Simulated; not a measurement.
# Si4Br4Rh4, r2SCAN: a self-consistent calculation at fixed positions

Program: an electronic-structure code (development build), plane waves with its own PAW datasets. The cell is a known structure type with other elements put in, at an estimated volume. It was generated, and needn't be a real material.

## Input

Lengths are in Å, energies in eV and positions fractional. Keys for the starting density, mixing and convergence are left out.

```yaml
crystal:
  lattice:
    - [6.910605, 0.0, 0.0]
    - [0.0, 4.067552, 0.0]
    - [0.0, 0.0, 7.922337]
  atoms:
    - { symbol: Si, position: [0.7788, 0.25, 0.6345] }
    - { symbol: Si, position: [0.7212, 0.75, 0.1345] }
    - { symbol: Si, position: [0.2788, 0.25, 0.8655] }
    - { symbol: Si, position: [0.2212, 0.75, 0.3655] }
    - { symbol: Br, position: [0.0263, 0.25, 0.1728] }
    - { symbol: Br, position: [0.4737, 0.75, 0.6728] }
    - { symbol: Br, position: [0.5263, 0.25, 0.3272] }
    - { symbol: Br, position: [0.9737, 0.75, 0.8272] }
    - { symbol: Rh, position: [0.1473, 0.25, 0.5659] }
    - { symbol: Rh, position: [0.3527, 0.75, 0.0659] }
    - { symbol: Rh, position: [0.6473, 0.25, 0.9341] }
    - { symbol: Rh, position: [0.8527, 0.75, 0.4341] }
kpoints:
  mp_grid: { grid: [3, 5, 3], shift: [0.5, 0.0, 0.0] }
magnetization:
  spin_polarized: false
scf:
  occupations: { method: fermi_dirac, width: 0.0773 }
  lower_state_search: "off"
hamiltonian:
  pseudopotentials: { kind: paw }
  xc: r2scan
basis:
  ecutwfc: 500
```

## Result

- Free energy: -39385.2433 eV per cell, -3282.1036 eV per atom (its zero depends on the PAW datasets)
- Energy extrapolated to zero smearing: -39385.1795 eV per cell
- Valence electrons: 112
- k-points at the start of the run: 12
- Spin: not polarised

Electrons near each atom are the smooth valence density's integral over a sphere (radii in Å: Si 1.40, Br 1.40, Rh 1.40). The spheres may overlap, only waves up to 11 Å⁻¹ are summed, and the values aren't ionic charges.

| Atom | Electrons |
|---|---|
| Si 1 | 3.10 |
| Si 2 | 3.10 |
| Si 3 | 3.10 |
| Si 4 | 3.10 |
| Br 5 | 6.08 |
| Br 6 | 6.08 |
| Br 7 | 6.08 |
| Br 8 | 6.08 |
| Rh 9 | 16.15 |
| Rh 10 | 16.15 |
| Rh 11 | 16.15 |
| Rh 12 | 16.15 |

Long-wave Fourier components of the smooth valence density, as its integral over the cell times exp(-iG·r), in electrons:

| h k l | d, Å | Re | Im |
|---|---|---|---|
| 1 0 1 | 5.208 | -23.6 | 0.00 |
| 1 0 -1 | 5.208 | -23.6 | 0.00 |
| 0 0 2 | 3.961 | 24.7 | 0.00 |
| 0 1 1 | 3.619 | 11.1 | 0.00 |
| 0 1 -1 | 3.619 | -11.1 | 0.00 |
| 2 0 0 | 3.455 | -5.02 | 0.00 |
| 1 0 2 | 3.437 | -24.4 | 0.00 |
| 1 0 -2 | 3.437 | 24.4 | 0.00 |
| 1 1 1 | 3.206 | 29.0 | 0.00 |
| 1 1 -1 | 3.206 | 29.0 | 0.00 |
| 1 -1 1 | 3.206 | -29.0 | 0.00 |
| 1 -1 -1 | 3.206 | -29.0 | 0.00 |
| 2 0 1 | 3.167 | 12.6 | 0.00 |
| 2 0 -1 | 3.167 | -12.6 | 0.00 |

This state isn't known to be the ground state.
